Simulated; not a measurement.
# SrReO6Ba2, a composed functional: a self-consistent calculation at fixed positions

Program: an electronic-structure code (development build), plane waves with its own PAW datasets. The cell is a known structure type with other elements put in, at an estimated volume. It was generated, and needn't be a real material.

## Input

Lengths are in Å, energies in eV and positions fractional. Keys for the starting density, mixing and convergence are left out.

```yaml
crystal:
  lattice:
    - [0.0, 4.21672502, 4.21672502]
    - [4.21672502, 0.0, 4.21672502]
    - [4.21672502, 4.21672502, 0.0]
  atoms:
    - { symbol: Sr, position: [0.5, 0.5, 0.5] }
    - { symbol: Re, position: [0.0, 0.0, 0.0] }
    - { symbol: O, position: [0.75, 0.25, 0.25] }
    - { symbol: O, position: [0.25, 0.75, 0.25] }
    - { symbol: O, position: [0.25, 0.75, 0.75] }
    - { symbol: O, position: [0.75, 0.25, 0.75] }
    - { symbol: O, position: [0.25, 0.25, 0.75] }
    - { symbol: O, position: [0.75, 0.75, 0.25] }
    - { symbol: Ba, position: [0.25, 0.25, 0.25] }
    - { symbol: Ba, position: [0.75, 0.75, 0.75] }
kpoints:
  mp_grid: { grid: [4, 4, 4], shift: [0.0, 0.0, 0.0] }
magnetization:
  spin_polarized: false
scf:
  occupations: { method: fermi_dirac, width: 0.0928 }
  lower_state_search: "off"
hamiltonian:
  pseudopotentials: { kind: paw }
  xc:
    exchange: { pbe: { weight: 1.0, kappa: 0.717, mu: 0.2331 } }
    correlation: pbesol
basis:
  ecutwfc: 420
```

## Result

- Free energy: -29820.2738 eV per cell, -2982.0274 eV per atom (its zero depends on the PAW datasets)
- Energy extrapolated to zero smearing: -29820.2057 eV per cell
- Valence electrons: 81
- k-points at the start of the run: 8
- Spin: not polarised

Electrons near each atom are the smooth valence density's integral over a sphere (radii in Å: Sr 1.40, Re 1.40, O 0.95, Ba 1.40). The spheres may overlap, only waves up to 11 Å⁻¹ are summed, and the values aren't ionic charges.

| Atom | Electrons |
|---|---|
| Sr 1 | 9.05 |
| Re 2 | 13.45 |
| O 3 | 5.65 |
| O 4 | 5.65 |
| O 5 | 5.65 |
| O 6 | 5.65 |
| O 7 | 5.65 |
| O 8 | 5.65 |
| Ba 9 | 7.35 |
| Ba 10 | 7.35 |

Long-wave Fourier components of the smooth valence density, as the integral over the cell of the density times exp(-iG·r), in electrons:

| h k l | d, Å | Re | Im |
|---|---|---|---|
| 0 0 1 | 4.869 | 4.13 | 0.00 |
| 0 1 0 | 4.869 | 4.13 | 0.00 |
| 1 0 0 | 4.869 | 4.13 | 0.00 |
| 1 1 1 | 4.869 | 4.13 | 0.00 |
| 0 1 1 | 4.217 | 16.6 | 0.00 |
| 1 0 1 | 4.217 | 16.6 | 0.00 |
| 1 1 0 | 4.217 | 16.6 | 0.00 |
| 0 1 -1 | 2.982 | 10.4 | 0.00 |
| 1 0 -1 | 2.982 | 10.4 | 0.00 |
| 1 1 2 | 2.982 | 10.4 | 0.00 |
| 1 -1 0 | 2.982 | 10.4 | 0.00 |
| 1 2 1 | 2.982 | 10.4 | 0.00 |
| 2 1 1 | 2.982 | 10.4 | 0.00 |
| 1 1 -1 | 2.543 | 2.76 | 0.00 |

This state isn't known to be the ground state.
